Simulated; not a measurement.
# CuBr2O2H4, r2SCAN: a self-consistent calculation at fixed positions

Program: an electronic-structure code (development build), plane waves with its own PAW datasets. The cell is a known structure type with other elements put in, then strained and with its atoms displaced. It was generated, and needn't be a real material.

## Input

Lengths are in Å, energies in eV and positions fractional. Keys for the starting density, mixing and convergence are left out.

```yaml
crystal:
  lattice:
    - [3.847517, 4.402576, 0.014117]
    - [3.826968, -4.384773, -0.045147]
    - [0.5778, -0.023647, -3.699898]
  atoms:
    - { symbol: Cu, position: [0.002072, 0.002309, 0.996133], spin: 1.0 }
    - { symbol: Br, position: [0.238166, 0.239445, 0.442398] }
    - { symbol: Br, position: [0.762299, 0.764993, 0.560588] }
    - { symbol: O, position: [0.235372, 0.768365, 0.997368] }
    - { symbol: O, position: [0.76608, 0.236469, 0.995147] }
    - { symbol: H, position: [0.409935, 0.802509, 0.975103] }
    - { symbol: H, position: [0.197814, 0.591431, 0.021734] }
    - { symbol: H, position: [0.593664, 0.197893, 0.018956] }
    - { symbol: H, position: [0.80221, 0.41219, 0.981348] }
kpoints:
  mp_grid: { grid: [3, 3, 5], shift: [0.5, 0.5, 0.5] }
magnetization:
  spin_polarized: true
scf:
  occupations: { method: fermi_dirac }
hamiltonian:
  pseudopotentials: { kind: paw }
  xc: r2scan
basis:
  ecutwfc: 500
```

## Result

- Free energy: -13419.3830 eV per cell, -1491.0426 eV per atom (its zero depends on the PAW datasets)
- Energy extrapolated to zero smearing: -13419.3382 eV per cell
- Valence electrons: 49
- k-points at the start of the run: 23
- Spin: collinear
- Total spin moment of the cell: about 1.0 μB

Electrons near each atom are the smooth valence density's integral over a sphere (radii in Å: Cu 1.40, Br 1.40, O 0.95, H 0.66). The spheres may overlap, only waves up to 11 Å⁻¹ are summed, and the values aren't ionic charges. The spin moments are the program's own, from other spheres that don't overlap.

| Atom | Electrons | Spin moment, μB |
|---|---|---|
| Cu 1 | 18.34 | 0.60 |
| Br 2 | 6.12 | 0.12 |
| Br 3 | 6.12 | 0.12 |
| O 4 | 5.95 | 0.02 |
| O 5 | 5.97 | 0.02 |
| H 6 | 0.94 | 0.00 |
| H 7 | 0.92 | 0.00 |
| H 8 | 0.96 | 0.00 |
| H 9 | 0.93 | 0.00 |

Long-wave Fourier components of the smooth valence density, as its integral over the cell times exp(-iG·r), in electrons:

| h k l | d, Å | Re | Im |
|---|---|---|---|
| 1 0 0 | 5.758 | 18.5 | -0.21 |
| 0 1 0 | 5.720 | 18.5 | -0.27 |
| 1 -1 0 | 4.393 | 13.2 | 0.03 |
| 1 1 0 | 3.789 | 18.6 | -0.52 |
| 0 0 1 | 3.697 | 20.3 | 0.70 |
| 0 1 1 | 3.304 | 12.4 | 0.24 |
| 1 0 1 | 3.282 | 12.3 | 0.21 |
| 1 0 -1 | 2.965 | 16.5 | -0.52 |
| 0 1 -1 | 2.938 | 16.3 | -0.60 |
| 1 1 1 | 2.884 | 28.3 | -0.13 |
| 2 0 0 | 2.879 | -0.19 | -0.28 |
| 0 2 0 | 2.860 | -0.06 | -0.01 |
| 1 -1 -1 | 2.848 | -0.52 | -0.32 |
| 1 -1 1 | 2.810 | -0.40 | 0.06 |

This state isn't known to be the ground state.
